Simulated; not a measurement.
# Bi4Se3, a composed functional: a self-consistent calculation at fixed positions

Program: an electronic-structure code (development build), plane waves with its own PAW datasets. The cell is a known structure type with other elements put in, at an estimated volume, with no exact symmetry. It was generated, and needn't be a real material.

## Input

Lengths are in Å, energies in eV and positions fractional. Keys for the starting density, mixing and convergence are left out.

```yaml
crystal:
  lattice:
    - [2.0749183, 3.76439043, -0.01143889]
    - [-2.17433427, 3.82178834, 0.04154839]
    - [-0.13365686, -2.47400617, 12.93983359]
  atoms:
    - { symbol: Bi, position: [0.058666, 0.192141, 0.442919] }
    - { symbol: Bi, position: [0.872373, 0.857543, 0.576231] }
    - { symbol: Bi, position: [0.333012, 0.272233, 0.857099] }
    - { symbol: Bi, position: [0.699414, 0.61429, 0.134207] }
    - { symbol: Se, position: [0.015357, 0.026511, 0.0103] }
    - { symbol: Se, position: [0.462505, 0.37363, 0.289508] }
    - { symbol: Se, position: [0.560898, 0.580493, 0.683475] }
kpoints:
  mp_grid: { grid: [3, 3, 1], shift: [0, 0, 0] }
magnetization:
  spin_polarized: false
scf:
  occupations: { method: gaussian, width: 0.0802 }
hamiltonian:
  pseudopotentials: { kind: paw }
  xc:
    exchange: hjs_pbesol
    correlation: pbesol
    exx: { coeff: 0.173, omega: 0.207 }
basis:
  ecutwfc: 420
```

## Result

The hybrid ran on the mesh above. Its free energy and density were then corrected to a 5×5×2 mesh, by adding the change that a PBEsol run showed between the two meshes.

- Free energy: -65389.2483 eV per cell, -9341.3212 eV per atom (its zero depends on the PAW datasets)
- Valence electrons: 108
- k-points at the start of the run: 5
- Spin: not polarised

Electrons near each atom are the smooth valence density's integral over a sphere (radii in Å: Bi 1.40, Se 1.40). The spheres may overlap, only waves up to 11 Å⁻¹ are summed, and the values aren't ionic charges.

| Atom | Electrons |
|---|---|
| Bi 1 | 12.84 |
| Bi 2 | 12.89 |
| Bi 3 | 12.58 |
| Bi 4 | 12.68 |
| Se 5 | 14.96 |
| Se 6 | 14.83 |
| Se 7 | 14.89 |

Long-wave Fourier components of the smooth valence density, as its integral over the cell times exp(-iG·r), in electrons:

| h k l | d, Å | Re | Im |
|---|---|---|---|
| 0 0 1 | 12.947 | -2.35 | 0.18 |
| 0 0 2 | 6.473 | 4.45 | -7.97 |
| 0 0 3 | 4.316 | 9.37 | 2.68 |
| 1 1 -1 | 3.771 | 1.36 | -0.07 |
| 0 1 0 | 3.740 | -6.28 | -9.46 |
| 1 1 0 | 3.727 | 13.3 | -5.18 |
| 0 1 -1 | 3.663 | 12.9 | -5.80 |
| 1 0 0 | 3.642 | -3.19 | 4.70 |
| 1 0 -1 | 3.613 | -1.05 | -3.10 |
| 0 1 1 | 3.528 | -3.87 | 1.22 |
| 1 1 -2 | 3.523 | 14.7 | -1.13 |
| 1 1 1 | 3.418 | 1.49 | -6.58 |
| 1 0 1 | 3.408 | 2.42 | -5.15 |
| 0 1 -2 | 3.342 | -1.10 | -4.47 |

This state isn't known to be the ground state.
